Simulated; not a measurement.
# Li2CuO2, r2SCANh: a self-consistent calculation at fixed positions

Program: an electronic-structure code (development build), plane waves with its own PAW datasets. The cell is strained, with displaced atoms. It was generated, and needn't be a real material.

## Input

Lengths are in Å, energies in eV and positions fractional. Keys for the starting density, mixing and convergence are left out.

```yaml
crystal:
  lattice:
    - [-0.077712, 2.850318, 0.013787]
    - [3.554191, -0.099292, -0.018669]
    - [1.762193, 1.352913, -4.924661]
  atoms:
    - { symbol: Li, position: [0.363773, 0.789486, 0.384439] }
    - { symbol: Li, position: [0.641133, 0.181184, 0.597929] }
    - { symbol: Cu, position: [0.105903, 0.530512, 0.976095], spin: 1.0 }
    - { symbol: O, position: [0.44089, 0.357503, 0.287007] }
    - { symbol: O, position: [0.625496, 0.606028, 0.73029] }
kpoints:
  mp_grid: { grid: [4, 3, 2], shift: [0, 0, 0] }
magnetization:
  spin_polarized: true
scf:
  occupations: { method: methfessel_paxton, width: 0.1036 }
hamiltonian:
  pseudopotentials: { kind: paw }
  xc: r2scanh
basis:
  ecutwfc: 500
```

## Result

The hybrid ran on the mesh above. Its free energy and density were then corrected to a 7×5×4 mesh, by adding the change that an r2SCAN run showed between the two meshes.

- Free energy: -8179.1001 eV per cell, -1635.8200 eV per atom (its zero depends on the PAW datasets)
- Valence electrons: 37
- k-points at the start of the run: 14
- Spin: collinear
- Total spin moment of the cell: about 1.0 μB

Electrons near each atom are the smooth valence density's integral over a sphere (radii in Å: Li 1.40, Cu 1.40, O 0.95). The spheres may overlap, only waves up to 11 Å⁻¹ are summed, and the values aren't ionic charges. The spin moments are the program's own, from other spheres that don't overlap.

| Atom | Electrons | Spin moment, μB |
|---|---|---|
| Li 1 | 3.84 | 0.00 |
| Li 2 | 4.01 | 0.00 |
| Cu 3 | 19.27 | 0.63 |
| O 4 | 5.72 | 0.16 |
| O 5 | 5.83 | 0.17 |

Long-wave Fourier components of the smooth valence density, as the integral over the cell of the density times exp(-iG·r), in electrons:

| h k l | d, Å | Re | Im |
|---|---|---|---|
| 0 0 1 | 4.922 | 11.0 | 2.38 |
| 0 1 1 | 3.350 | -19.3 | 0.51 |
| 0 1 0 | 3.329 | -20.4 | 2.17 |
| 1 0 0 | 2.741 | 1.48 | -7.03 |
| 1 0 1 | 2.728 | 8.93 | -5.95 |
| 0 0 2 | 2.461 | 6.02 | 4.79 |
| 0 1 2 | 2.421 | -8.61 | -1.95 |
| 0 1 -1 | 2.398 | -8.78 | 5.27 |
| 1 -1 0 | 2.283 | -7.50 | 3.81 |
| 1 1 1 | 2.164 | -5.96 | 6.55 |
| 1 0 -1 | 2.160 | 16.0 | -9.75 |
| 1 0 2 | 2.141 | 19.3 | -6.15 |
| 1 -1 -1 | 2.082 | -7.87 | 6.56 |
| 1 -1 1 | 2.061 | -10.3 | 4.43 |

This state isn't known to be the ground state. The atoms' spin moments are those before the correction to the finer mesh.
